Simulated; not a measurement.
# LaSi2Co2, PBE: a self-consistent calculation at fixed positions

Program: an electronic-structure code (development build), plane waves with its own PAW datasets. The cell is a slab in vacuum. It was generated, and needn't be a real material.

## Input

Lengths are in Å, energies in eV and positions fractional. Keys for the starting density, mixing and convergence are left out.

```yaml
crystal:
  lattice:
    - [4.036556, 0.0, 0.0]
    - [0.000409, 4.036983, 0.0]
    - [0.0, 0.0, 14.779419]
  atoms:
    - { symbol: La, position: [0.175717, 0.810514, 0.13125] }
    - { symbol: Si, position: [0.703202, 0.302578, 0.217458] }
    - { symbol: Si, position: [0.698197, 0.322043, 0.042742] }
    - { symbol: Co, position: [0.196349, 0.32315, 0.296105] }
    - { symbol: Co, position: [0.679108, 0.800146, 0.29667] }
kpoints:
  mp_grid: { grid: [5, 5, 1], shift: [0.5, 0.5, 0.0] }
magnetization:
  spin_polarized: false
scf:
  occupations: { method: fermi_dirac }
  lower_state_search: "off"
hamiltonian:
  pseudopotentials: { kind: paw }
  xc: pbe
basis:
  ecutwfc: 420
```

## Result

- Free energy: -17772.0795 eV per cell, -3554.4159 eV per atom (its zero depends on the PAW datasets)
- Energy extrapolated to zero smearing: -17771.9455 eV per cell
- Valence electrons: 53
- k-points at the start of the run: 13
- Spin: not polarised

Electrons near each atom are the smooth valence density's integral over a sphere (radii in Å: La 1.40, Si 1.40, Co 1.39). The spheres may overlap, only waves up to 11 Å⁻¹ are summed, and the values aren't ionic charges.

| Atom | Electrons |
|---|---|
| La 1 | 8.27 |
| Si 2 | 3.67 |
| Si 3 | 3.03 |
| Co 4 | 16.41 |
| Co 5 | 16.40 |

Long-wave Fourier components of the smooth valence density, as its integral over the cell times exp(-iG·r), in electrons:

| h k l | d, Å | Re | Im |
|---|---|---|---|
| 0 0 1 | 14.779 | 1.93 | -44.5 |
| 0 0 2 | 7.390 | -27.8 | 5.64 |
| 0 0 3 | 4.926 | 17.5 | 15.2 |
| 0 1 0 | 4.037 | -1.19 | 2.69 |
| 1 0 0 | 4.037 | 0.10 | -2.16 |
| 0 1 1 | 3.894 | 3.52 | 2.42 |
| 0 1 -1 | 3.894 | -1.43 | 0.30 |
| 1 0 1 | 3.894 | -0.63 | -1.16 |
| 1 0 -1 | 3.894 | 3.60 | -1.37 |
| 0 0 4 | 3.695 | 7.74 | -24.7 |
| 0 1 2 | 3.543 | 4.18 | -3.10 |
| 0 1 -2 | 3.543 | -1.65 | 1.46 |
| 1 0 2 | 3.542 | -2.01 | -1.84 |
| 1 0 -2 | 3.542 | 3.83 | 3.42 |

This state isn't known to be the ground state.
